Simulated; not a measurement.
# Na10Re2O12, a composed functional: a self-consistent calculation at fixed positions

Program: an electronic-structure code (development build), plane waves with its own PAW datasets. The cell is strained, with displaced atoms. It was generated, and needn't be a real material.

## Input

Lengths are in Å, energies in eV and positions fractional. Keys for the starting density, mixing and convergence are left out.

```yaml
crystal:
  lattice:
    - [6.585019, 4.553658, 5.460264]
    - [2.744861, -4.167054, -0.164399]
    - [2.23842, -0.00302, -5.717227]
  atoms:
    - { symbol: Na, position: [0.328344, 8.1e-05, 0.33181] }
    - { symbol: Na, position: [0.839292, 0.513052, 0.826459] }
    - { symbol: Na, position: [0.167436, 0.492541, 0.17396] }
    - { symbol: Na, position: [0.670512, 0.004336, 0.671556] }
    - { symbol: Na, position: [0.415252, 0.768846, 0.906636] }
    - { symbol: Na, position: [0.918819, 0.264016, 0.415872] }
    - { symbol: Na, position: [0.094482, 0.725951, 0.6009] }
    - { symbol: Na, position: [0.594273, 0.239621, 0.098736] }
    - { symbol: Na, position: [0.252612, 0.245644, 0.754874] }
    - { symbol: Na, position: [0.754402, 0.755388, 0.243852] }
    - { symbol: Re, position: [0.996131, 0.004115, 0.009201] }
    - { symbol: Re, position: [0.500428, 0.494854, 0.511113] }
    - { symbol: O, position: [0.330194, 0.60805, 0.534844] }
    - { symbol: O, position: [0.826859, 0.108045, 0.036382] }
    - { symbol: O, position: [0.04, 0.307166, 0.824649] }
    - { symbol: O, position: [0.537977, 0.81785, 0.316213] }
    - { symbol: O, position: [0.17422, 0.903021, 0.958933] }
    - { symbol: O, position: [0.675862, 0.406041, 0.453105] }
    - { symbol: O, position: [0.459957, 0.18773, 0.683766] }
    - { symbol: O, position: [0.966243, 0.704507, 0.171671] }
    - { symbol: O, position: [0.399347, 0.399711, 0.20856] }
    - { symbol: O, position: [0.893701, 0.892996, 0.693841] }
    - { symbol: O, position: [0.09904, 0.096712, 0.302195] }
    - { symbol: O, position: [0.599281, 0.601466, 0.797225] }
kpoints:
  mp_grid: { grid: [2, 4, 3], shift: [0.0, 0.5, 0.0] }
magnetization:
  spin_polarized: false
scf:
  occupations: { method: fermi_dirac }
  lower_state_search: "off"
hamiltonian:
  pseudopotentials: { kind: paw }
  xc: { exchange: b88, correlation: lda }
basis:
  ecutwfc: 420
```

## Result

- Free energy: -43911.6375 eV per cell, -1829.6516 eV per atom (its zero depends on the PAW datasets)
- Energy extrapolated to zero smearing: -43911.6373 eV per cell
- Valence electrons: 192
- k-points at the start of the run: 12
- Spin: not polarised

Electrons near each atom are the smooth valence density's integral over a sphere (radii in Å: Na 1.40, Re 1.40, O 0.95). The spheres may overlap, only waves up to 11 Å⁻¹ are summed, and the values aren't ionic charges.

| Atom | Electrons |
|---|---|
| Na 1 | 8.82 |
| Na 2 | 8.87 |
| Na 3 | 8.76 |
| Na 4 | 8.76 |
| Na 5 | 8.43 |
| Na 6 | 8.43 |
| Na 7 | 8.42 |
| Na 8 | 8.43 |
| Na 9 | 8.61 |
| Na 10 | 8.60 |
| Re 11 | 15.59 |
| Re 12 | 15.16 |
| O 13 | 5.86 |
| O 14 | 5.87 |
| O 15 | 5.87 |
| O 16 | 5.80 |
| O 17 | 5.78 |
| O 18 | 5.78 |
| O 19 | 5.90 |
| O 20 | 6.01 |
| O 21 | 5.73 |
| O 22 | 5.72 |
| O 23 | 5.77 |
| O 24 | 5.77 |

Long-wave Fourier components of the smooth valence density, as the integral over the cell of the density times exp(-iG·r), in electrons:

| h k l | d, Å | Re | Im |
|---|---|---|---|
| 1 0 0 | 9.307 | 0.64 | -0.07 |
| 0 0 1 | 5.741 | 0.03 | 0.42 |
| 1 0 -1 | 5.630 | 25.6 | 1.66 |
| 0 1 0 | 4.855 | 0.96 | -0.20 |
| 2 0 0 | 4.654 | 17.9 | 0.59 |
| 1 0 1 | 4.376 | 18.2 | -0.23 |
| 1 1 0 | 4.356 | 17.4 | 0.17 |
| 1 -1 0 | 4.254 | 18.7 | 0.32 |
| 2 0 -1 | 4.232 | 1.58 | -0.59 |
| 0 1 1 | 4.217 | 17.3 | -1.16 |
| 1 -1 -1 | 4.127 | 0.11 | 0.97 |
| 1 1 1 | 3.607 | -0.48 | -1.47 |
| 2 -1 -1 | 3.444 | 11.4 | 1.87 |
| 2 1 0 | 3.409 | -2.53 | 0.37 |

This state isn't known to be the ground state.
